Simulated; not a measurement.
# Pd3Tl3Y3, a composed functional: a self-consistent calculation at fixed positions

Program: an electronic-structure code (development build), plane waves with its own PAW datasets. The cell is strained, with displaced atoms. It was generated, and needn't be a real material.

## Input

Lengths are in Å, energies in eV and positions fractional. Keys for the starting density, mixing and convergence are left out.

```yaml
crystal:
  lattice:
    - [3.860775, 6.664487, -0.045102]
    - [-3.690802, 6.566353, -0.01284]
    - [-0.015619, -0.016195, 3.668352]
  atoms:
    - { symbol: Pd, position: [0.002298, 0.988684, 0.511965] }
    - { symbol: Tl, position: [0.246796, 0.754074, 0.971861] }
    - { symbol: Tl, position: [0.760261, 0.003098, 0.966383] }
    - { symbol: Tl, position: [0.001248, 0.248327, 0.002131] }
    - { symbol: Pd, position: [0.324836, 0.343588, 0.999742] }
    - { symbol: Pd, position: [0.669458, 0.677006, 0.015658] }
    - { symbol: "Y", position: [0.591402, 0.40586, 0.50318] }
    - { symbol: "Y", position: [0.421417, 0.999331, 0.504851] }
    - { symbol: "Y", position: [0.003825, 0.590983, 0.524098] }
kpoints:
  mp_grid: { grid: [2, 2, 3], shift: [0, 0, 0] }
magnetization:
  spin_polarized: false
scf:
  occupations: { method: fermi_dirac }
hamiltonian:
  pseudopotentials: { kind: paw }
  xc:
    exchange: pbe
    correlation: pbe
    exx: { coeff: 0.236, omega: 0.337 }
basis:
  ecutwfc: 420
```

## Result

The hybrid ran on the mesh above. Its free energy and density were then corrected to a 3×3×5 mesh, by adding the change that a PBE run showed between the two meshes.

- Free energy: -66826.2683 eV per cell, -7425.1409 eV per atom (its zero depends on the PAW datasets)
- Valence electrons: 126
- k-points at the start of the run: 8
- Spin: not polarised

Electrons near each atom are the smooth valence density's integral over a sphere (radii in Å: Pd 1.40, Tl 1.40, Y 1.40). The spheres may overlap, only waves up to 11 Å⁻¹ are summed, and the values aren't ionic charges.

| Atom | Electrons |
|---|---|
| Pd 1 | 17.80 |
| Tl 2 | 11.61 |
| Tl 3 | 11.64 |
| Tl 4 | 11.54 |
| Pd 5 | 17.48 |
| Pd 6 | 17.45 |
| Y 7 | 8.85 |
| Y 8 | 8.87 |
| Y 9 | 8.91 |

Long-wave Fourier components of the smooth valence density, as its integral over the cell times exp(-iG·r), in electrons:

| h k l | d, Å | Re | Im |
|---|---|---|---|
| 1 0 0 | 6.631 | 6.63 | -0.21 |
| 1 1 0 | 6.614 | 4.73 | 2.57 |
| 0 1 0 | 6.485 | 5.49 | 1.89 |
| 2 1 0 | 3.851 | 25.2 | -3.31 |
| 1 -1 0 | 3.775 | 23.8 | 5.31 |
| 1 2 0 | 3.765 | 24.5 | 2.72 |
| 0 0 1 | 3.668 | 19.1 | 4.14 |
| 2 0 0 | 3.315 | 2.24 | -1.04 |
| 2 2 0 | 3.307 | 5.06 | 3.29 |
| 0 2 0 | 3.243 | 2.56 | 3.44 |
| 1 0 -1 | 3.226 | -12.7 | -2.61 |
| 1 1 -1 | 3.220 | -10.4 | -3.13 |
| 0 1 1 | 3.197 | -14.0 | 2.11 |
| 1 1 1 | 3.196 | -16.6 | 1.49 |

This state isn't known to be the ground state.
